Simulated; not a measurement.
# Rb4O7N, RPBE: a self-consistent calculation at fixed positions

Program: an electronic-structure code (development build), plane waves with its own PAW datasets. The system is an isolated atom, molecule or cluster in a periodic box.

## Input

Lengths are in Å, energies in eV and positions fractional. Keys for the starting density, mixing and convergence are left out.

```yaml
crystal:
  lattice:
    - [16.53888, 0.0, 0.0]
    - [0.0, 15.743673, 0.0]
    - [0.0, 0.0, 16.123239]
  atoms:
    - { symbol: Rb, position: [0.610182885, 0.667713051, 0.451429175] }
    - { symbol: O, position: [0.489523322, 0.555548124, 0.526119691] }
    - { symbol: O, position: [0.683689757, 0.530773781, 0.559212612] }
    - { symbol: O, position: [0.528478329, 0.432467819, 0.675535602] }
    - { symbol: Rb, position: [0.637136593, 0.332286949, 0.548873658] }
    - { symbol: O, position: [0.466876633, 0.414282946, 0.505720699] }
    - { symbol: O, position: [0.555625054, 0.4761291, 0.433736017] }
    - { symbol: "N", position: [0.508709277, 0.477827863, 0.487635201] }
    - { symbol: O, position: [0.472819077, 0.598569912, 0.332451964] }
    - { symbol: O, position: [0.316310243, 0.503218476, 0.460215146] }
    - { symbol: Rb, position: [0.421691708, 0.416391928, 0.324464398] }
    - { symbol: Rb, position: [0.362050221, 0.508474639, 0.642207516] }
kpoints:
  mp_grid: { grid: [1, 1, 1], shift: [0.0, 0.0, 0.0] }
magnetization:
  spin_polarized: true
scf:
  occupations: { method: fermi_dirac }
hamiltonian:
  pseudopotentials: { kind: paw }
  xc: rpbe
basis:
  ecutwfc: 420
```

## Result

- Free energy: -17451.7601 eV per cell, -1454.3133 eV per atom (its zero depends on the PAW datasets)
- Energy extrapolated to zero smearing: -17451.6538 eV per cell
- Valence electrons: 83
- k-points at the start of the run: 1
- Spin: collinear
- Total spin moment of the cell: about 5.0 μB

Electrons near each atom are the smooth valence density's integral over a sphere (radii in Å: Rb 1.40, O 0.95, N 1.02). The spheres may overlap, only waves up to 11 Å⁻¹ are summed, and the values aren't ionic charges. The spin moments are the program's own, from other spheres that don't overlap.

| Atom | Electrons | Spin moment, μB |
|---|---|---|
| Rb 1 | 7.43 | 0.00 |
| O 2 | 5.69 | 0.01 |
| O 3 | 5.25 | 1.19 |
| O 4 | 5.25 | 1.21 |
| Rb 5 | 7.42 | 0.00 |
| O 6 | 5.98 | 0.01 |
| O 7 | 6.18 | 0.01 |
| N 8 | 6.69 | 0.00 |
| O 9 | 5.25 | 1.19 |
| O 10 | 5.25 | 1.22 |
| Rb 11 | 7.44 | 0.00 |
| Rb 12 | 7.44 | 0.00 |

Long-wave Fourier components of the smooth valence density, as its integral over the cell times exp(-iG·r), in electrons:

| h k l | d, Å | Re | Im |
|---|---|---|---|
| 1 0 0 | 16.539 | -64.6 | 2.04 |
| 0 0 1 | 16.123 | -65.1 | -1.62 |
| 0 1 0 | 15.744 | -68.8 | -3.77 |
| 1 0 1 | 11.545 | 46.2 | -1.77 |
| 1 0 -1 | 11.545 | 53.1 | -8.81 |
| 1 1 0 | 11.403 | 52.8 | 6.14 |
| 1 -1 0 | 11.403 | 54.4 | -0.41 |
| 0 1 1 | 11.264 | 58.3 | 2.36 |
| 0 1 -1 | 11.264 | 48.7 | 1.92 |
| 1 1 1 | 9.310 | -42.1 | 0.39 |
| 1 1 -1 | 9.310 | -38.7 | -3.41 |
| 1 -1 1 | 9.310 | -34.6 | -3.77 |
| 1 -1 -1 | 9.310 | -48.1 | 8.25 |
| 2 0 0 | 8.269 | 26.8 | -2.33 |

This state isn't known to be the ground state.
